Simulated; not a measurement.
# P2S2U2, PBE: a self-consistent calculation at fixed positions

Program: an electronic-structure code (development build), plane waves with its own PAW datasets. The cell matches entry 9008344 of the Crystallography Open Database, at 1.009 times its volume per atom.

## Input

Lengths are in Å, energies in eV and positions fractional. Keys for the starting density, mixing and convergence are left out.

```yaml
crystal:
  lattice:
    - [3.82449, 0.0, 0.0]
    - [0.0, 3.82449, 0.0]
    - [0.0, 0.0, 8.00505]
  atoms:
    - { symbol: P, position: [0.0, 0.0, 0.0] }
    - { symbol: P, position: [0.5, 0.5, 0.0] }
    - { symbol: S, position: [0.5, 0.0, 0.65] }
    - { symbol: S, position: [0.0, 0.5, 0.35] }
    - { symbol: U, position: [0.5, 0.0, 0.265] }
    - { symbol: U, position: [0.0, 0.5, 0.735] }
kpoints:
  mp_grid: { grid: [5, 5, 3], shift: [0.0, 0.0, 0.0] }
magnetization:
  spin_polarized: false
scf:
  occupations: { method: fermi_dirac }
  lower_state_search: "off"
hamiltonian:
  pseudopotentials: { kind: paw }
  xc: pbe
basis:
  ecutwfc: 420
```

## Result

- Free energy: -31503.2831 eV per cell, -5250.5472 eV per atom (its zero depends on the PAW datasets)
- Energy extrapolated to zero smearing: -31503.0398 eV per cell
- Valence electrons: 50
- k-points at the start of the run: 12
- Spin: not polarised

Electrons near each atom are the smooth valence density's integral over a sphere (radii in Å: P 1.39, S 1.32, U 1.40). The spheres may overlap, only waves up to 11 Å⁻¹ are summed, and the values aren't ionic charges.

| Atom | Electrons |
|---|---|
| P 1 | 4.60 |
| P 2 | 4.60 |
| S 3 | 5.46 |
| S 4 | 5.46 |
| U 5 | 10.93 |
| U 6 | 10.93 |

Long-wave Fourier components of the smooth valence density, as the integral over the cell of the density times exp(-iG·r), in electrons:

| h k l | d, Å | Re | Im |
|---|---|---|---|
| 0 0 1 | 8.005 | 0.17 | 0.00 |
| 0 0 2 | 4.003 | -12.5 | 0.00 |
| 0 1 1 | 3.451 | 0.00 | -8.12 |
| 0 1 -1 | 3.451 | 0.00 | 8.12 |
| 1 0 1 | 3.451 | 0.00 | 8.12 |
| 1 0 -1 | 3.451 | 0.00 | -8.12 |
| 0 1 2 | 2.765 | 0.00 | -2.68 |
| 0 1 -2 | 2.765 | 0.00 | 2.68 |
| 1 0 2 | 2.765 | 0.00 | 2.68 |
| 1 0 -2 | 2.765 | 0.00 | -2.68 |
| 1 1 0 | 2.704 | -10.4 | 0.00 |
| 1 -1 0 | 2.704 | -10.4 | 0.00 |
| 0 0 3 | 2.668 | 8.83 | 0.00 |
| 1 1 1 | 2.562 | 5.28 | 0.00 |

This state isn't known to be the ground state.
